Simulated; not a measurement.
# MoTl, r2SCAN: a self-consistent calculation at fixed positions

Program: an electronic-structure code (development build), plane waves with its own PAW datasets. The cell is a known structure type with other elements put in, at an estimated volume. It was generated, and needn't be a real material.

## Input

Lengths are in Å, energies in eV and positions fractional. Keys for the starting density, mixing and convergence are left out.

```yaml
crystal:
  lattice:
    - [3.42470476, 0.0, 0.0]
    - [0.0, 3.42470476, 0.0]
    - [0.0, 0.0, 3.42470476]
  atoms:
    - { symbol: Mo, position: [0.5, 0.5, 0.5] }
    - { symbol: Tl, position: [0.0, 0.0, 0.0] }
kpoints:
  mp_grid: { grid: [5, 5, 5], shift: [0.5, 0.5, 0.5] }
magnetization:
  spin_polarized: false
scf:
  occupations: { method: gaussian, width: 0.0281 }
  lower_state_search: "off"
hamiltonian:
  pseudopotentials: { kind: paw }
  xc: r2scan
basis:
  ecutwfc: 500
```

## Result

- Free energy: -16424.0080 eV per cell, -8212.0040 eV per atom (its zero depends on the PAW datasets)
- Energy extrapolated to zero smearing: -16424.0064 eV per cell
- Valence electrons: 27
- k-points at the start of the run: 10
- Spin: not polarised

Electrons near each atom are the smooth valence density's integral over a sphere (radii in Å: Mo 1.40, Tl 1.40). The spheres may overlap, only waves up to 11 Å⁻¹ are summed, and the values aren't ionic charges.

| Atom | Electrons |
|---|---|
| Mo 1 | 12.37 |
| Tl 2 | 11.50 |

Long-wave Fourier components of the smooth valence density, as its integral over the cell times exp(-iG·r), in electrons:

| h k l | d, Å | Re | Im |
|---|---|---|---|
| 0 0 1 | 3.425 | -0.83 | 0.00 |
| 0 1 0 | 3.425 | -0.83 | 0.00 |
| 1 0 0 | 3.425 | -0.83 | 0.00 |
| 0 1 1 | 2.422 | 11.1 | 0.00 |
| 0 1 -1 | 2.422 | 11.1 | 0.00 |
| 1 0 1 | 2.422 | 11.1 | 0.00 |
| 1 0 -1 | 2.422 | 11.1 | 0.00 |
| 1 1 0 | 2.422 | 11.1 | 0.00 |
| 1 -1 0 | 2.422 | 11.1 | 0.00 |
| 1 1 1 | 1.977 | -0.52 | 0.00 |
| 1 1 -1 | 1.977 | -0.52 | 0.00 |
| 1 -1 1 | 1.977 | -0.52 | 0.00 |
| 1 -1 -1 | 1.977 | -0.52 | 0.00 |
| 0 0 2 | 1.712 | 6.00 | 0.00 |

This state isn't known to be the ground state.
